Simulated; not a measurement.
# Rh2Y, ωPBEh: a self-consistent calculation at fixed positions

Program: an electronic-structure code (development build), plane waves with its own PAW datasets. The cell is a known structure type with other elements put in, at an estimated volume. It was generated, and needn't be a real material.

## Input

Lengths are in Å, energies in eV and positions fractional. Keys for the starting density, mixing and convergence are left out.

```yaml
crystal:
  lattice:
    - [0.0, 4.027183, 0.0]
    - [4.027183, 0.0, 0.0]
    - [2.013592, 2.013592, -4.893629]
  atoms:
    - { symbol: Rh, position: [0.75, 0.25, 0.5] }
    - { symbol: Rh, position: [0.25, 0.75, 0.5] }
    - { symbol: "Y", position: [0.0, 0.0, 0.0] }
kpoints:
  mp_grid: { grid: [3, 3, 2], shift: [0, 0, 0] }
magnetization:
  spin_polarized: false
scf:
  occupations: { method: fermi_dirac, width: 0.0165 }
hamiltonian:
  pseudopotentials: { kind: paw }
  xc: wpbeh
basis:
  ecutwfc: 420
```

## Result

The hybrid ran on the mesh above. Its free energy and density were then corrected to a 5×5×4 mesh, by adding the change that a PBE run showed between the two meshes.

- Free energy: -16654.6947 eV per cell, -5551.5649 eV per atom (its zero depends on the PAW datasets)
- Valence electrons: 45
- k-points at the start of the run: 8
- Spin: not polarised

Electrons near each atom are the smooth valence density's integral over a sphere (radii in Å: Rh 1.40, Y 1.40). The spheres may overlap, only waves up to 11 Å⁻¹ are summed, and the values aren't ionic charges.

| Atom | Electrons |
|---|---|
| Rh 1 | 16.02 |
| Rh 2 | 16.02 |
| Y 3 | 8.62 |

Long-wave Fourier components of the smooth valence density, as the integral over the cell of the density times exp(-iG·r), in electrons:

| h k l | d, Å | Re | Im |
|---|---|---|---|
| 0 0 1 | 4.894 | -20.7 | 0.00 |
| 0 1 0 | 3.724 | 6.36 | 0.00 |
| 0 1 1 | 3.724 | 6.37 | 0.00 |
| 1 0 0 | 3.724 | 6.36 | 0.00 |
| 1 0 1 | 3.724 | 6.37 | 0.00 |
| 1 1 1 | 2.848 | -15.6 | 0.00 |
| 1 -1 0 | 2.848 | -15.6 | 0.00 |
| 0 1 2 | 2.535 | 4.15 | 0.00 |
| 0 1 -1 | 2.535 | 4.15 | 0.00 |
| 1 0 2 | 2.535 | 4.15 | 0.00 |
| 1 0 -1 | 2.535 | 4.15 | 0.00 |
| 1 1 0 | 2.461 | 21.7 | 0.00 |
| 1 1 2 | 2.461 | 21.7 | 0.00 |
| 1 -1 1 | 2.461 | 21.7 | 0.00 |

This state isn't known to be the ground state.
